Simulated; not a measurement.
# MnH4, B3LYP: a self-consistent calculation at fixed positions

Program: an electronic-structure code (development build), plane waves with its own PAW datasets. The system is an isolated atom, molecule or cluster in a periodic box.

## Input

Lengths are in Å, energies in eV and positions fractional. Keys for the starting density, mixing and convergence are left out.

```yaml
crystal:
  lattice:
    - [10.713285, 0.0, 0.0]
    - [0.0, 10.991338, 0.0]
    - [0.0, 0.0, 10.697264]
  atoms:
    - { symbol: Mn, position: [0.471772832, 0.516925807, 0.474581315], spin: 4.5 }
    - { symbol: H, position: [0.396119051, 0.50984976, 0.603287682] }
    - { symbol: H, position: [0.603880949, 0.553901055, 0.49863486] }
    - { symbol: H, position: [0.401891532, 0.613901744, 0.396712318] }
    - { symbol: H, position: [0.463701291, 0.386098256, 0.40484675] }
kpoints:
  mp_grid: { grid: [1, 1, 1], shift: [0, 0, 0] }
magnetization:
  spin_polarized: true
scf:
  occupations: { method: fermi_dirac }
hamiltonian:
  pseudopotentials: { kind: paw }
  xc: b3lyp
basis:
  ecutwfc: 420
```

## Result

- Free energy: -3964.2101 eV per cell, -792.8420 eV per atom (its zero depends on the PAW datasets)
- Energy extrapolated to zero smearing: -3964.2099 eV per cell
- Valence electrons: 19
- k-points at the start of the run: 1
- Spin: collinear
- Total spin moment of the cell: about 3.0 μB

Electrons near each atom are the smooth valence density's integral over a sphere (radii in Å: Mn 1.40, H 0.66). The spheres may overlap, only waves up to 11 Å⁻¹ are summed, and the values aren't ionic charges. The spin moments are the program's own, from other spheres that don't overlap.

| Atom | Electrons | Spin moment, μB |
|---|---|---|
| Mn 1 | 14.62 | 2.30 |
| H 2 | 0.66 | -0.09 |
| H 3 | 0.70 | -0.12 |
| H 4 | 0.68 | -0.11 |
| H 5 | 0.68 | 0.00 |

Long-wave Fourier components of the smooth valence density, as its integral over the cell times exp(-iG·r), in electrons:

| h k l | d, Å | Re | Im |
|---|---|---|---|
| 0 1 0 | 10.991 | -17.7 | 1.85 |
| 1 0 0 | 10.713 | -17.5 | -3.37 |
| 0 0 1 | 10.697 | -17.5 | -2.87 |
| 1 1 0 | 7.672 | 16.7 | 1.49 |
| 1 -1 0 | 7.672 | 16.0 | 4.65 |
| 0 1 1 | 7.666 | 16.6 | 0.69 |
| 0 1 -1 | 7.666 | 16.3 | -4.23 |
| 1 0 1 | 7.570 | 15.8 | 5.69 |
| 1 0 -1 | 7.570 | 16.7 | 0.19 |
| 1 1 1 | 6.234 | -15.3 | -3.71 |
| 1 1 -1 | 6.234 | -15.8 | 1.36 |
| 1 -1 1 | 6.234 | -14.5 | -6.47 |
| 1 -1 -1 | 6.234 | -15.4 | -1.99 |
| 0 2 0 | 5.496 | 14.5 | -3.38 |

This state isn't known to be the ground state.
